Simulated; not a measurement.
# Ca2IP, a composed functional: a self-consistent calculation at fixed positions

Program: an electronic-structure code (development build), plane waves with its own PAW datasets. The cell is strained, with displaced atoms. It was generated, and needn't be a real material.

## Input

Lengths are in Å, energies in eV and positions fractional. Keys for the starting density, mixing and convergence are left out.

```yaml
crystal:
  lattice:
    - [4.212821, 0.017001, 0.012489]
    - [-2.091687, 3.66033, -0.037643]
    - [-2.080069, 1.152223, 7.237711]
  atoms:
    - { symbol: Ca, position: [0.231071, 0.741756, 0.714779] }
    - { symbol: Ca, position: [0.758725, 0.255052, 0.315187] }
    - { symbol: I, position: [0.007944, 0.966605, 0.000562] }
    - { symbol: P, position: [0.511989, 0.517648, 0.479533] }
kpoints:
  mp_grid: { grid: [5, 5, 3], shift: [0.0, 0.0, 0.5] }
magnetization:
  spin_polarized: false
scf:
  occupations: { method: fermi_dirac }
  lower_state_search: "off"
hamiltonian:
  pseudopotentials: { kind: paw }
  xc: { exchange: r2scan, correlation: pbe }
basis:
  ecutwfc: 500
```

## Result

- Free energy: -11936.7015 eV per cell, -2984.1754 eV per atom (its zero depends on the PAW datasets)
- Energy extrapolated to zero smearing: -11936.7015 eV per cell
- Valence electrons: 42
- k-points at the start of the run: 38
- Spin: not polarised

Electrons near each atom are the smooth valence density's integral over a sphere (radii in Å: Ca 1.40, I 1.40, P 1.39). The spheres may overlap, only waves up to 11 Å⁻¹ are summed, and the values aren't ionic charges.

| Atom | Electrons |
|---|---|
| Ca 1 | 8.39 |
| Ca 2 | 8.54 |
| I 3 | 15.20 |
| P 4 | 4.64 |

Long-wave Fourier components of the smooth valence density, as the integral over the cell of the density times exp(-iG·r), in electrons:

| h k l | d, Å | Re | Im |
|---|---|---|---|
| 0 0 1 | 7.253 | 5.43 | -0.14 |
| 0 1 0 | 3.627 | 8.22 | 2.74 |
| 0 0 2 | 3.627 | 4.17 | 2.59 |
| 1 0 0 | 3.613 | 10.1 | -0.32 |
| 1 -1 -1 | 3.583 | 12.0 | -2.31 |
| 1 0 -1 | 3.478 | 1.78 | -2.60 |
| 1 -1 0 | 3.467 | 1.04 | -3.12 |
| 0 1 1 | 3.458 | 1.98 | 3.38 |
| 0 1 -1 | 3.066 | 22.9 | 2.85 |
| 1 0 1 | 3.035 | 22.5 | -1.11 |
| 1 -1 -2 | 3.006 | 20.8 | -1.02 |
| 1 -1 1 | 2.811 | 11.5 | -2.98 |
| 1 0 -2 | 2.808 | 13.5 | 1.26 |
| 0 1 2 | 2.781 | 14.3 | 0.57 |

This state isn't known to be the ground state.
